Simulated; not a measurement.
# Ga2I2, PBEsol: a self-consistent calculation at fixed positions

Program: an electronic-structure code (development build), plane waves with its own PAW datasets. The cell is a known structure type with other elements put in, at an estimated volume. It was generated, and needn't be a real material.

## Input

Lengths are in Å, energies in eV and positions fractional. Keys for the starting density, mixing and convergence are left out.

```yaml
crystal:
  lattice:
    - [4.535826, 0.0, 0.0]
    - [2.267913, -6.092331, 0.0]
    - [0.0, 0.0, -4.688612]
  atoms:
    - { symbol: Ga, position: [0.398, 0.204, 0.75] }
    - { symbol: Ga, position: [0.602, 0.796, 0.25] }
    - { symbol: I, position: [0.145, 0.71, 0.75] }
    - { symbol: I, position: [0.855, 0.29, 0.25] }
kpoints:
  mp_grid: { grid: [4, 3, 4], shift: [0.5, 0.0, 0.0] }
magnetization:
  spin_polarized: false
scf:
  occupations: { method: gaussian, width: 0.0592 }
  lower_state_search: "off"
hamiltonian:
  pseudopotentials: { kind: paw }
  xc: pbesol
basis:
  ecutwfc: 420
```

## Result

- Free energy: -22352.1194 eV per cell, -5588.0299 eV per atom (its zero depends on the PAW datasets)
- Energy extrapolated to zero smearing: -22352.1194 eV per cell
- Valence electrons: 60
- k-points at the start of the run: 18
- Spin: not polarised

Electrons near each atom are the smooth valence density's integral over a sphere (radii in Å: Ga 1.40, I 1.40). The spheres may overlap, only waves up to 11 Å⁻¹ are summed, and the values aren't ionic charges.

| Atom | Electrons |
|---|---|
| Ga 1 | 11.50 |
| Ga 2 | 11.50 |
| I 3 | 15.07 |
| I 4 | 15.07 |

Long-wave Fourier components of the smooth valence density, as the integral over the cell of the density times exp(-iG·r), in electrons:

| h k l | d, Å | Re | Im |
|---|---|---|---|
| 0 1 0 | 6.092 | -0.71 | 0.00 |
| 1 0 0 | 4.251 | -1.09 | 0.00 |
| 1 1 0 | 4.251 | -1.09 | 0.00 |
| 0 1 1 | 3.716 | -3.92 | 0.00 |
| 0 1 -1 | 3.716 | 3.92 | 0.00 |
| 1 0 1 | 3.149 | 27.7 | 0.00 |
| 1 0 -1 | 3.149 | -27.7 | 0.00 |
| 1 1 1 | 3.149 | -27.7 | 0.00 |
| 1 1 -1 | 3.149 | 27.7 | 0.00 |
| 0 2 0 | 3.046 | -33.1 | 0.00 |
| 1 -1 0 | 3.026 | -12.5 | 0.00 |
| 1 2 0 | 3.026 | -12.5 | 0.00 |
| 0 2 1 | 2.554 | 17.4 | 0.00 |
| 0 2 -1 | 2.554 | -17.4 | 0.00 |

This state isn't known to be the ground state.
